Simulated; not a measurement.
# Nb5Ni4P4, r2SCAN +U: a self-consistent calculation at fixed positions

Program: an electronic-structure code (development build), plane waves with its own PAW datasets. The cell is strained, with displaced atoms. It was generated, and needn't be a real material.

## Input

Lengths are in Å, energies in eV and positions fractional. Keys for the starting density, mixing and convergence are left out.

```yaml
crystal:
  lattice:
    - [0.032716, -0.108145, 3.528663]
    - [4.988635, -4.963576, 1.962783]
    - [4.759446, 4.767103, -1.870599]
  atoms:
    - { symbol: Nb, position: [0.488554, 0.987937, 0.997519] }
    - { symbol: Nb, position: [0.119122, 0.056732, 0.312161] }
    - { symbol: Nb, position: [0.211577, 0.666653, 0.063421] }
    - { symbol: Nb, position: [0.872987, 0.923802, 0.678379] }
    - { symbol: Nb, position: [0.820943, 0.308286, 0.926045] }
    - { symbol: Ni, position: [0.37035, 0.706867, 0.475785] }
    - { symbol: Ni, position: [0.128427, 0.508827, 0.708067] }
    - { symbol: Ni, position: [0.608521, 0.311425, 0.509897] }
    - { symbol: Ni, position: [0.940108, 0.476384, 0.312597] }
    - { symbol: P, position: [0.24845, 0.178797, 0.673159] }
    - { symbol: P, position: [0.470996, 0.326672, 0.198615] }
    - { symbol: P, position: [0.746143, 0.806672, 0.301263] }
    - { symbol: P, position: [0.569203, 0.68603, 0.79195] }
kpoints:
  mp_grid: { grid: [6, 3, 3], shift: [0.0, 0.0, 0.0] }
magnetization:
  spin_polarized: false
scf:
  occupations: { method: fermi_dirac }
  lower_state_search: "off"
hamiltonian:
  pseudopotentials: { kind: paw }
  xc: r2scan
  hubbard:
    projectors: all-electron-ortho-atomic
    sites:
      - { species: Nb, l: d, u_eff: 1.09 }
      - { species: Ni, l: d, u_eff: 3.16 }
basis:
  ecutwfc: 500
```

## Result

- Free energy: -49233.8178 eV per cell, -3787.2168 eV per atom (its zero depends on the PAW datasets)
- Energy extrapolated to zero smearing: -49233.7354 eV per cell
- Valence electrons: 157
- k-points at the start of the run: 28
- Spin: not polarised

Electrons near each atom are the smooth valence density's integral over a sphere (radii in Å: Nb 1.40, Ni 1.38, P 1.39). The spheres may overlap, only waves up to 11 Å⁻¹ are summed, and the values aren't ionic charges.

| Atom | Electrons |
|---|---|
| Nb 1 | 11.88 |
| Nb 2 | 11.65 |
| Nb 3 | 11.63 |
| Nb 4 | 11.66 |
| Nb 5 | 11.56 |
| Ni 6 | 18.53 |
| Ni 7 | 18.36 |
| Ni 8 | 18.48 |
| Ni 9 | 18.40 |
| P 10 | 5.42 |
| P 11 | 5.60 |
| P 12 | 5.60 |
| P 13 | 5.57 |

Eigenvalues of the Hubbard occupation matrices (for one spin):

- Nb 1 4d: 0.31 0.36 0.48 0.52 0.55
- Nb 2 4d: 0.36 0.42 0.43 0.47 0.55
- Nb 3 4d: 0.38 0.41 0.44 0.49 0.53
- Nb 4 4d: 0.36 0.43 0.44 0.46 0.55
- Nb 5 4d: 0.36 0.42 0.42 0.48 0.55
- Ni 6 3d: 0.87 0.88 0.90 0.91 0.94
- Ni 7 3d: 0.87 0.89 0.90 0.91 0.93
- Ni 8 3d: 0.87 0.87 0.90 0.93 0.94
- Ni 9 3d: 0.87 0.89 0.89 0.91 0.94

Long-wave Fourier components of the smooth valence density, as the integral over the cell of the density times exp(-iG·r), in electrons:

| h k l | d, Å | Re | Im |
|---|---|---|---|
| 0 1 0 | 6.979 | -22.7 | 0.71 |
| 0 0 1 | 6.707 | -22.9 | -0.42 |
| 0 1 1 | 4.870 | 13.8 | -0.10 |
| 0 1 -1 | 4.801 | 13.3 | 0.56 |
| 0 2 0 | 3.489 | 7.95 | 6.24 |
| 1 1 -1 | 3.376 | 5.07 | -1.61 |
| 0 0 2 | 3.353 | 6.18 | 5.08 |
| 1 1 0 | 3.331 | 8.86 | 2.71 |
| 1 0 -1 | 3.295 | 4.63 | 2.27 |
| 1 0 0 | 3.243 | 6.42 | -6.71 |
| 0 2 1 | 3.114 | 3.72 | -4.26 |
| 0 2 -1 | 3.078 | 13.6 | -4.57 |
| 0 1 2 | 3.039 | 13.5 | -2.10 |
| 0 1 -2 | 3.006 | 2.34 | 3.61 |

This state isn't known to be the ground state. Spin polarisation was switched off, and a magnetic state may lie much lower.
